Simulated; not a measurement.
# Na3GaF6, PBE with spin-orbit coupling: a self-consistent calculation at fixed positions

Program: an electronic-structure code (development build), plane waves with its own PAW datasets. The cell is a known structure type with other elements put in, then strained and with its atoms displaced. It was generated, and needn't be a real material.

## Input

Lengths are in Å, energies in eV and positions fractional. Keys for the starting density, mixing and convergence are left out.

```yaml
crystal:
  lattice:
    - [0.050238, 3.990661, 3.955548]
    - [3.920079, 0.119883, 3.885903]
    - [4.005127, 4.006064, 0.034836]
  atoms:
    - { symbol: Na, position: [0.199815, 0.269146, 0.282348] }
    - { symbol: Na, position: [0.77023, 0.753175, 0.729658] }
    - { symbol: Na, position: [0.960103, 0.009915, 0.031802] }
    - { symbol: Ga, position: [0.554426, 0.455549, 0.51687] }
    - { symbol: F, position: [0.696667, 0.250178, 0.314552] }
    - { symbol: F, position: [0.312167, 0.755015, 0.271737] }
    - { symbol: F, position: [0.293088, 0.714972, 0.672836] }
    - { symbol: F, position: [0.727925, 0.290346, 0.688634] }
    - { symbol: F, position: [0.258554, 0.311252, 0.70467] }
    - { symbol: F, position: [0.761573, 0.722965, 0.241034] }
kpoints:
  mp_grid: { grid: [4, 4, 4], shift: [0.0, 0.5, 0.0] }
magnetization:
  noncollinear: true
  spin_orbit: true
scf:
  occupations: { method: methfessel_paxton, width: 0.1992 }
hamiltonian:
  pseudopotentials: { kind: paw_fr }
  xc: pbe
basis:
  ecutwfc: 420
```

## Result

- Free energy: -13094.0868 eV per cell, -1309.4087 eV per atom (its zero depends on the PAW datasets)
- Energy extrapolated to zero smearing: -13094.0868 eV per cell
- Valence electrons: 82
- k-points at the start of the run: 32
- Spin: spinor wavefunctions, with every site's spin moment under 0.01 μB

Electrons near each atom are the smooth valence density's integral over a sphere (radii in Å: Na 1.40, Ga 1.40, F 0.96). The spheres may overlap, only waves up to 11 Å⁻¹ are summed, and the values aren't ionic charges.

| Atom | Electrons |
|---|---|
| Na 1 | 8.17 |
| Na 2 | 8.15 |
| Na 3 | 8.78 |
| Ga 4 | 17.97 |
| F 5 | 6.90 |
| F 6 | 6.76 |
| F 7 | 6.87 |
| F 8 | 7.27 |
| F 9 | 6.80 |
| F 10 | 6.80 |

Long-wave Fourier components of the smooth valence density, as its integral over the cell times exp(-iG·r), in electrons:

| h k l | d, Å | Re | Im |
|---|---|---|---|
| 1 1 1 | 4.612 | -13.2 | 1.77 |
| 0 0 1 | 4.557 | -15.8 | -1.26 |
| 1 0 0 | 4.535 | -6.26 | 5.84 |
| 0 1 0 | 4.428 | -9.49 | -2.73 |
| 1 0 1 | 3.936 | 15.7 | -2.58 |
| 0 1 1 | 3.936 | 16.9 | 0.37 |
| 1 1 0 | 3.902 | 14.9 | 0.86 |
| 1 1 2 | 2.832 | 21.6 | -4.25 |
| 2 1 1 | 2.809 | 18.2 | 3.45 |
| 1 0 -1 | 2.784 | 18.2 | 2.24 |
| 1 2 1 | 2.758 | 18.4 | -5.27 |
| 1 -1 0 | 2.736 | 15.9 | 0.03 |
| 0 1 -1 | 2.735 | 18.1 | 9.71 |
| 2 1 2 | 2.410 | 4.12 | 2.85 |

This state isn't known to be the ground state.
